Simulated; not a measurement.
# Au2Sc2Cl4, PBE: a self-consistent calculation at fixed positions

Program: an electronic-structure code (development build), plane waves with its own PAW datasets. The cell is a known structure type with other elements put in, at an estimated volume. It was generated, and needn't be a real material.

## Input

Lengths are in Å, energies in eV and positions fractional. Keys for the starting density, mixing and convergence are left out.

```yaml
crystal:
  lattice:
    - [1.934124, 3.349999, 0.0]
    - [-1.934124, 3.349999, 0.0]
    - [0.0, 0.0, 14.7463]
  atoms:
    - { symbol: Au, position: [0.3333, 0.3334, 0.25] }
    - { symbol: Au, position: [0.6666, 0.6667, 0.75] }
    - { symbol: Sc, position: [0.0, 0.0, 0.0] }
    - { symbol: Sc, position: [0.0, 0.0, 0.5] }
    - { symbol: Cl, position: [0.3333, 0.3334, 0.0808] }
    - { symbol: Cl, position: [0.6666, 0.6667, 0.5808] }
    - { symbol: Cl, position: [0.3333, 0.3334, 0.4192] }
    - { symbol: Cl, position: [0.6667, 0.6667, 0.9192] }
kpoints:
  mp_grid: { grid: [5, 5, 2], shift: [0.0, 0.0, 0.5] }
magnetization:
  spin_polarized: false
scf:
  occupations: { method: fermi_dirac }
  lower_state_search: "off"
hamiltonian:
  pseudopotentials: { kind: paw }
  xc: pbe
basis:
  ecutwfc: 420
```

## Result

- Free energy: -34893.9365 eV per cell, -4361.7421 eV per atom (its zero depends on the PAW datasets)
- Energy extrapolated to zero smearing: -34893.8497 eV per cell
- Valence electrons: 88
- k-points at the start of the run: 25
- Spin: not polarised

Electrons near each atom are the smooth valence density's integral over a sphere (radii in Å: Au 1.40, Sc 1.40, Cl 1.28). The spheres may overlap, only waves up to 11 Å⁻¹ are summed, and the values aren't ionic charges.

| Atom | Electrons |
|---|---|
| Au 1 | 17.72 |
| Au 2 | 17.72 |
| Sc 3 | 9.69 |
| Sc 4 | 9.69 |
| Cl 5 | 6.37 |
| Cl 6 | 6.37 |
| Cl 7 | 6.37 |
| Cl 8 | 6.37 |

Long-wave Fourier components of the smooth valence density, as its integral over the cell times exp(-iG·r), in electrons:

| h k l | d, Å | Re | Im |
|---|---|---|---|
| 0 0 2 | 7.373 | -2.50 | 0.00 |
| 0 0 4 | 3.687 | 34.9 | 0.00 |
| 0 1 0 | 3.350 | -7.07 | 0.01 |
| 1 0 0 | 3.350 | -7.07 | -0.01 |
| 1 1 0 | 3.350 | -7.06 | 0.00 |
| 0 1 1 | 3.267 | -28.2 | 0.01 |
| 0 1 -1 | 3.267 | 28.2 | -0.01 |
| 1 0 1 | 3.267 | -28.2 | -0.01 |
| 1 0 -1 | 3.267 | 28.2 | 0.01 |
| 1 1 1 | 3.267 | 28.2 | 0.00 |
| 1 1 -1 | 3.267 | -28.2 | 0.00 |
| 0 1 2 | 3.050 | 20.9 | 0.00 |
| 0 1 -2 | 3.050 | 20.9 | 0.00 |
| 1 0 2 | 3.050 | 20.9 | 0.00 |

This state isn't known to be the ground state.
